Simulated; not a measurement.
# Cu2Ag2Se2, r2SCAN with spin-orbit coupling: a self-consistent calculation at fixed positions

Program: an electronic-structure code (development build), plane waves with its own PAW datasets. The cell matches entry 9008069 of the Crystallography Open Database, at 0.985 times its volume per atom.

## Input

Lengths are in Å, energies in eV and positions fractional. Keys for the starting density, mixing and convergence are left out.

```yaml
crystal:
  lattice:
    - [4.084064, 0.0, 0.0]
    - [0.0, 4.049242, 0.0]
    - [0.0, 0.0, 6.277818]
  atoms:
    - { symbol: Cu, position: [0.25, 0.75, 0.105], spin: 1, spin_axis: [0.0, 0.0, 1.0] }
    - { symbol: Cu, position: [0.75, 0.25, 0.895], spin: 1, spin_axis: [0.0, 0.0, 1.0] }
    - { symbol: Ag, position: [0.25, 0.25, 0.449] }
    - { symbol: Ag, position: [0.75, 0.75, 0.551] }
    - { symbol: Se, position: [0.25, 0.25, 0.873] }
    - { symbol: Se, position: [0.75, 0.75, 0.127] }
kpoints:
  mp_grid: { grid: [5, 5, 3], shift: [0.5, 0.5, 0.0] }
magnetization:
  noncollinear: true
  spin_orbit: true
scf:
  occupations: { method: fermi_dirac }
hamiltonian:
  pseudopotentials: { kind: paw_fr }
  xc: r2scan
basis:
  ecutwfc: 500
```

## Result

- Free energy: -39398.0172 eV per cell, -6566.3362 eV per atom (its zero depends on the PAW datasets)
- Energy extrapolated to zero smearing: -39397.9876 eV per cell
- Valence electrons: 108
- k-points at the start of the run: 18
- Spin: spinor wavefunctions, with every site's spin moment under 0.01 μB

Electrons near each atom are the smooth valence density's integral over a sphere (radii in Å: Cu 1.40, Ag 1.40, Se 1.40). The spheres may overlap, only waves up to 11 Å⁻¹ are summed, and the values aren't ionic charges.

| Atom | Electrons |
|---|---|
| Cu 1 | 19.42 |
| Cu 2 | 19.42 |
| Ag 3 | 17.92 |
| Ag 4 | 17.92 |
| Se 5 | 15.77 |
| Se 6 | 15.77 |

Long-wave Fourier components of the smooth valence density, as the integral over the cell of the density times exp(-iG·r), in electrons:

| h k l | d, Å | Re | Im |
|---|---|---|---|
| 0 0 1 | 6.278 | 15.7 | 0.00 |
| 1 0 1 | 3.423 | -10.6 | 0.00 |
| 1 0 -1 | 3.423 | 10.6 | 0.00 |
| 0 1 1 | 3.403 | 27.0 | 0.00 |
| 0 1 -1 | 3.403 | -27.0 | 0.00 |
| 0 0 2 | 3.139 | 27.7 | 0.00 |
| 1 1 0 | 2.876 | -17.1 | 0.00 |
| 1 -1 0 | 2.876 | 17.1 | 0.00 |
| 1 1 1 | 2.614 | 29.2 | 0.00 |
| 1 1 -1 | 2.614 | 29.2 | 0.00 |
| 1 -1 1 | 2.614 | -29.2 | 0.00 |
| 1 -1 -1 | 2.614 | -29.2 | 0.00 |
| 1 0 2 | 2.489 | 6.32 | 0.00 |
| 1 0 -2 | 2.489 | -6.32 | 0.00 |

This state isn't known to be the ground state.
